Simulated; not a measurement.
# Er2Sn2Pd4, PBE: a self-consistent calculation at fixed positions

Program: an electronic-structure code (development build), plane waves with its own PAW datasets. The cell is disordered. It was generated, and needn't be a real material.

## Input

Lengths are in Å, energies in eV and positions fractional. Keys for the starting density, mixing and convergence are left out.

```yaml
crystal:
  lattice:
    - [5.460851, -0.326885, 0.434135]
    - [-0.594224, 6.006062, -0.080537]
    - [1.45163, 0.453231, 5.313374]
  atoms:
    - { symbol: Er, position: [0.469805, 0.582079, 0.13052] }
    - { symbol: Er, position: [0.127713, 0.899671, 0.886092] }
    - { symbol: Sn, position: [0.687004, 0.043571, 0.785522] }
    - { symbol: Sn, position: [0.870431, 0.634151, 0.383147] }
    - { symbol: Pd, position: [0.77622, 0.193711, 0.194887] }
    - { symbol: Pd, position: [0.163389, 0.129274, 0.354952] }
    - { symbol: Pd, position: [0.991577, 0.444237, 0.751543] }
    - { symbol: Pd, position: [0.453239, 0.325531, 0.608958] }
kpoints:
  mp_grid: { grid: [4, 3, 4], shift: [0.0, 0.5, 0.0] }
magnetization:
  spin_polarized: false
scf:
  occupations: { method: fermi_dirac }
  lower_state_search: "off"
hamiltonian:
  pseudopotentials: { kind: paw }
  xc: pbe
basis:
  ecutwfc: 420
```

## Result

- Free energy: -64114.8494 eV per cell, -8014.3562 eV per atom (its zero depends on the PAW datasets)
- Energy extrapolated to zero smearing: -64114.2585 eV per cell
- Valence electrons: 144
- k-points at the start of the run: 26
- Spin: not polarised

Electrons near each atom are the smooth valence density's integral over a sphere (radii in Å: Er 1.40, Sn 1.40, Pd 1.40). The spheres may overlap, only waves up to 11 Å⁻¹ are summed, and the values aren't ionic charges.

| Atom | Electrons |
|---|---|
| Er 1 | 20.01 |
| Er 2 | 20.14 |
| Sn 3 | 12.47 |
| Sn 4 | 12.39 |
| Pd 5 | 17.35 |
| Pd 6 | 17.27 |
| Pd 7 | 17.38 |
| Pd 8 | 17.47 |

Long-wave Fourier components of the smooth valence density, as the integral over the cell of the density times exp(-iG·r), in electrons:

| h k l | d, Å | Re | Im |
|---|---|---|---|
| 0 1 0 | 5.928 | -3.42 | -19.8 |
| 0 0 1 | 5.185 | 4.84 | 0.53 |
| 1 0 0 | 5.088 | 9.21 | 0.17 |
| 1 0 1 | 4.483 | 5.46 | 9.89 |
| 1 -1 0 | 4.266 | 7.93 | -10.3 |
| 0 1 1 | 4.118 | 7.64 | 23.1 |
| 0 1 -1 | 3.718 | 8.16 | 13.7 |
| 1 -1 1 | 3.708 | -0.22 | -5.07 |
| 1 1 0 | 3.553 | 20.2 | -0.81 |
| 1 1 1 | 3.457 | 11.9 | -20.4 |
| 1 0 -1 | 3.132 | -7.33 | -8.09 |
| 1 -1 -1 | 2.994 | -19.4 | 30.7 |
| 0 2 0 | 2.964 | 10.6 | -13.0 |
| 1 -2 0 | 2.793 | -10.7 | -13.3 |

This state isn't known to be the ground state. Spin polarisation was switched off, and a magnetic state may lie much lower.
